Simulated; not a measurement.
# Sb4Ba2, PBEsol: a self-consistent calculation at fixed positions

Program: an electronic-structure code (development build), plane waves with its own PAW datasets. The cell is a known structure type with other elements put in, at an estimated volume. It was generated, and needn't be a real material.

## Input

Lengths are in Å, energies in eV and positions fractional. Keys for the starting density, mixing and convergence are left out.

```yaml
crystal:
  lattice:
    - [6.470859, 0.0, 0.0]
    - [0.0, 7.281906, 0.0]
    - [0.0, 0.0, 3.498117]
  atoms:
    - { symbol: Sb, position: [0.18, 0.36, 0.0] }
    - { symbol: Sb, position: [0.82, 0.64, 0.0] }
    - { symbol: Sb, position: [0.68, 0.14, 0.5] }
    - { symbol: Sb, position: [0.32, 0.86, 0.5] }
    - { symbol: Ba, position: [0.0, 0.0, 0.0] }
    - { symbol: Ba, position: [0.5, 0.5, 0.5] }
kpoints:
  mp_grid: { grid: [3, 3, 5], shift: [0.5, 0.0, 0.5] }
magnetization:
  spin_polarized: false
scf:
  occupations: { method: fermi_dirac }
  lower_state_search: "off"
hamiltonian:
  pseudopotentials: { kind: paw }
  xc: pbesol
basis:
  ecutwfc: 420
```

## Result

- Free energy: -37352.4413 eV per cell, -6225.4069 eV per atom (its zero depends on the PAW datasets)
- Energy extrapolated to zero smearing: -37352.3635 eV per cell
- Valence electrons: 80
- k-points at the start of the run: 12
- Spin: not polarised

Electrons near each atom are the smooth valence density's integral over a sphere (radii in Å: Sb 1.40, Ba 1.40). The spheres may overlap, only waves up to 11 Å⁻¹ are summed, and the values aren't ionic charges.

| Atom | Electrons |
|---|---|
| Sb 1 | 13.21 |
| Sb 2 | 13.21 |
| Sb 3 | 13.21 |
| Sb 4 | 13.21 |
| Ba 5 | 7.80 |
| Ba 6 | 7.80 |

Long-wave Fourier components of the smooth valence density, as the integral over the cell of the density times exp(-iG·r), in electrons:

| h k l | d, Å | Re | Im |
|---|---|---|---|
| 1 1 0 | 4.837 | -0.18 | 0.00 |
| 1 -1 0 | 4.837 | -0.18 | 0.00 |
| 0 2 0 | 3.641 | 1.64 | 0.00 |
| 2 0 0 | 3.235 | -16.3 | 0.00 |
| 1 2 0 | 3.173 | 33.0 | 0.00 |
| 1 -2 0 | 3.173 | -33.0 | 0.00 |
| 0 1 1 | 3.153 | -16.1 | 0.00 |
| 0 1 -1 | 3.153 | -16.1 | 0.00 |
| 1 0 1 | 3.077 | 22.5 | 0.00 |
| 1 0 -1 | 3.077 | 22.5 | 0.00 |
| 2 1 0 | 2.957 | -20.8 | 0.00 |
| 2 -1 0 | 2.957 | 20.8 | 0.00 |
| 1 1 1 | 2.834 | -23.5 | 0.00 |
| 1 1 -1 | 2.834 | -23.5 | 0.00 |

This state isn't known to be the ground state.
